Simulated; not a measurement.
# NiBiCa3, PBE with spin-orbit coupling: a self-consistent calculation at fixed positions

Program: an electronic-structure code (development build), plane waves with its own PAW datasets. The cell is a known structure type with other elements put in, at an estimated volume. It was generated, and needn't be a real material.

## Input

Lengths are in Å, energies in eV and positions fractional. Keys for the starting density, mixing and convergence are left out.

```yaml
crystal:
  lattice:
    - [4.904397, 0.0, 0.0]
    - [0.0, 4.904397, 0.0]
    - [0.0, 0.0, 4.904397]
  atoms:
    - { symbol: Ni, position: [0.5, 0.5, 0.5] }
    - { symbol: Bi, position: [0.0, 0.0, 0.0] }
    - { symbol: Ca, position: [0.0, 0.5, 0.5] }
    - { symbol: Ca, position: [0.5, 0.0, 0.5] }
    - { symbol: Ca, position: [0.5, 0.5, 0.0] }
kpoints:
  mp_grid: { grid: [4, 4, 4], shift: [0.0, 0.0, 0.0] }
magnetization:
  noncollinear: true
  spin_orbit: true
scf:
  occupations: { method: fermi_dirac }
hamiltonian:
  pseudopotentials: { kind: paw_fr }
  xc: pbe
basis:
  ecutwfc: 420
```

## Result

- Free energy: -23729.6872 eV per cell, -4745.9374 eV per atom (its zero depends on the PAW datasets)
- Energy extrapolated to zero smearing: -23729.6572 eV per cell
- Valence electrons: 63
- k-points at the start of the run: 10
- Spin: spinor wavefunctions, with every site's spin moment under 0.01 μB

Electrons near each atom are the smooth valence density's integral over a sphere (radii in Å: Ni 1.38, Bi 1.40, Ca 1.40). The spheres may overlap, only waves up to 11 Å⁻¹ are summed, and the values aren't ionic charges.

| Atom | Electrons |
|---|---|
| Ni 1 | 17.99 |
| Bi 2 | 12.99 |
| Ca 3 | 8.75 |
| Ca 4 | 8.75 |
| Ca 5 | 8.75 |

Long-wave Fourier components of the smooth valence density, as its integral over the cell times exp(-iG·r), in electrons:

| h k l | d, Å | Re | Im |
|---|---|---|---|
| 0 0 1 | 4.904 | -12.3 | 0.00 |
| 0 1 0 | 4.904 | -12.3 | 0.00 |
| 1 0 0 | 4.904 | -12.3 | 0.00 |
| 0 1 1 | 3.468 | 17.6 | 0.00 |
| 0 1 -1 | 3.468 | 17.6 | 0.00 |
| 1 0 1 | 3.468 | 17.6 | 0.00 |
| 1 0 -1 | 3.468 | 17.6 | 0.00 |
| 1 1 0 | 3.468 | 17.6 | 0.00 |
| 1 -1 0 | 3.468 | 17.6 | 0.00 |
| 1 1 1 | 2.832 | 10.2 | 0.00 |
| 1 1 -1 | 2.832 | 10.2 | 0.00 |
| 1 -1 1 | 2.832 | 10.2 | 0.00 |
| 1 -1 -1 | 2.832 | 10.2 | 0.00 |
| 0 0 2 | 2.452 | 32.2 | 0.00 |

This state isn't known to be the ground state.
